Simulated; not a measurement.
# Si2S2Zr2, a composed functional: a self-consistent calculation at fixed positions

Program: an electronic-structure code (development build), plane waves with its own PAW datasets. The cell is a known structure type with other elements put in, at an estimated volume. It was generated, and needn't be a real material.

## Input

Lengths are in Å, energies in eV and positions fractional. Keys for the starting density, mixing and convergence are left out.

```yaml
crystal:
  lattice:
    - [3.533191, 0.0, 0.0]
    - [0.0, 3.533191, 0.0]
    - [0.0, 0.0, 8.150518]
  atoms:
    - { symbol: Si, position: [0.0, 0.0, 0.0] }
    - { symbol: Si, position: [0.5, 0.5, 0.0] }
    - { symbol: S, position: [0.5, 0.0, 0.6219] }
    - { symbol: S, position: [0.0, 0.5, 0.3781] }
    - { symbol: Zr, position: [0.5, 0.0, 0.2574] }
    - { symbol: Zr, position: [0.0, 0.5, 0.7426] }
kpoints:
  mp_grid: { grid: [5, 5, 3], shift: [0.0, 0.0, 0.5] }
magnetization:
  spin_polarized: false
scf:
  occupations: { method: fermi_dirac }
  lower_state_search: "off"
hamiltonian:
  pseudopotentials: { kind: paw }
  xc: { exchange: r2scan, correlation: pbesol }
total_charge: 1
basis:
  ecutwfc: 500
```

## Result

- Free energy: -11524.0007 eV per cell, -1920.6668 eV per atom (its zero depends on the PAW datasets)
- Energy extrapolated to zero smearing: -11523.9781 eV per cell
- Valence electrons: 43
- k-points at the start of the run: 12
- Spin: not polarised

Electrons near each atom are the smooth valence density's integral over a sphere (radii in Å: Si 1.40, S 1.32, Zr 1.40). The spheres may overlap, only waves up to 11 Å⁻¹ are summed, and the values aren't ionic charges.

| Atom | Electrons |
|---|---|
| Si 1 | 3.63 |
| Si 2 | 3.63 |
| S 3 | 5.39 |
| S 4 | 5.39 |
| Zr 5 | 9.91 |
| Zr 6 | 9.91 |

Long-wave Fourier components of the smooth valence density, as its integral over the cell times exp(-iG·r), in electrons:

| h k l | d, Å | Re | Im |
|---|---|---|---|
| 0 0 1 | 8.150 | -1.97 | 0.00 |
| 0 0 2 | 4.075 | -11.3 | 0.00 |
| 0 1 1 | 3.242 | 0.00 | -8.58 |
| 0 1 -1 | 3.242 | 0.00 | 8.58 |
| 1 0 1 | 3.242 | 0.00 | 8.58 |
| 1 0 -1 | 3.242 | 0.00 | -8.58 |
| 0 0 3 | 2.717 | 5.64 | 0.00 |
| 0 1 2 | 2.670 | 0.00 | -3.40 |
| 0 1 -2 | 2.670 | 0.00 | 3.40 |
| 1 0 2 | 2.670 | 0.00 | 3.40 |
| 1 0 -2 | 2.670 | 0.00 | -3.40 |
| 1 1 0 | 2.498 | -11.6 | 0.00 |
| 1 -1 0 | 2.498 | -11.6 | 0.00 |
| 1 1 1 | 2.389 | 3.50 | 0.00 |

This state isn't known to be the ground state.
